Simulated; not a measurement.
# Sr4Y2Os5Cu, r2SCAN: a self-consistent calculation at fixed positions

Program: an electronic-structure code (development build), plane waves with its own PAW datasets. The cell is a crystal's, with a point defect. It was generated, and needn't be a real material.

## Input

Lengths are in Å, energies in eV and positions fractional. Keys for the starting density, mixing and convergence are left out.

```yaml
crystal:
  lattice:
    - [6.749966, -0.054629, 0.006221]
    - [-3.422293, 5.740908, 0.003582]
    - [0.009903, 0.012302, 10.517784]
  atoms:
    - { symbol: Sr, position: [0.411728, 0.689214, 0.065362] }
    - { symbol: Sr, position: [0.689881, 0.347416, 0.537548] }
    - { symbol: Sr, position: [0.437941, 0.728318, 0.43357] }
    - { symbol: Sr, position: [0.616645, 0.300222, 0.977677] }
    - { symbol: "Y", position: [0.969352, 0.995131, 0.025292] }
    - { symbol: "Y", position: [0.988978, 0.965876, 0.501203] }
    - { symbol: Os, position: [0.81683, 0.631172, 0.24996] }
    - { symbol: Cu, position: [0.227686, 0.874591, 0.752228] }
    - { symbol: Os, position: [0.357998, 0.174429, 0.278866] }
    - { symbol: Os, position: [0.162669, 0.359529, 0.748032] }
    - { symbol: Os, position: [0.789871, 0.136679, 0.24354] }
    - { symbol: Os, position: [0.680329, 0.82261, 0.731972] }
kpoints:
  mp_grid: { grid: [3, 3, 2], shift: [0.0, 0.0, 0.0] }
magnetization:
  spin_polarized: false
scf:
  occupations: { method: cold, width: 0.0199 }
  lower_state_search: "off"
hamiltonian:
  pseudopotentials: { kind: paw }
  xc: r2scan
basis:
  ecutwfc: 500
```

## Result

- Free energy: -85542.7709 eV per cell, -7128.5642 eV per atom (its zero depends on the PAW datasets)
- Energy extrapolated to zero smearing: -85542.7708 eV per cell
- Valence electrons: 161
- k-points at the start of the run: 10
- Spin: not polarised

Electrons near each atom are the smooth valence density's integral over a sphere (radii in Å: Sr 1.40, Y 1.40, Os 1.40, Cu 1.40). The spheres may overlap, only waves up to 11 Å⁻¹ are summed, and the values aren't ionic charges.

| Atom | Electrons |
|---|---|
| Sr 1 | 7.99 |
| Sr 2 | 7.96 |
| Sr 3 | 8.00 |
| Sr 4 | 7.96 |
| Y 5 | 8.75 |
| Y 6 | 8.75 |
| Os 7 | 14.34 |
| Cu 8 | 18.01 |
| Os 9 | 14.31 |
| Os 10 | 14.22 |
| Os 11 | 14.40 |
| Os 12 | 14.30 |

Long-wave Fourier components of the smooth valence density, as its integral over the cell times exp(-iG·r), in electrons:

| h k l | d, Å | Re | Im |
|---|---|---|---|
| 0 0 1 | 10.518 | -3.77 | -2.10 |
| 1 -1 0 | 5.853 | 12.2 | -2.39 |
| 1 0 0 | 5.770 | -1.01 | 6.09 |
| 0 1 0 | 5.713 | 21.9 | 4.96 |
| 0 0 2 | 5.259 | -43.3 | -3.20 |
| 1 -1 1 | 5.116 | -14.8 | 0.90 |
| 1 -1 -1 | 5.114 | 12.5 | 5.17 |
| 1 0 1 | 5.065 | 26.3 | 5.01 |
| 1 0 -1 | 5.053 | -26.6 | -6.58 |
| 0 1 1 | 5.025 | -18.3 | 0.67 |
| 0 1 -1 | 5.015 | 16.7 | -5.18 |
| 1 -1 2 | 3.913 | 9.52 | 1.19 |
| 1 -1 -2 | 3.911 | -3.94 | 4.18 |
| 1 0 2 | 3.892 | 3.22 | 4.86 |

This state isn't known to be the ground state.
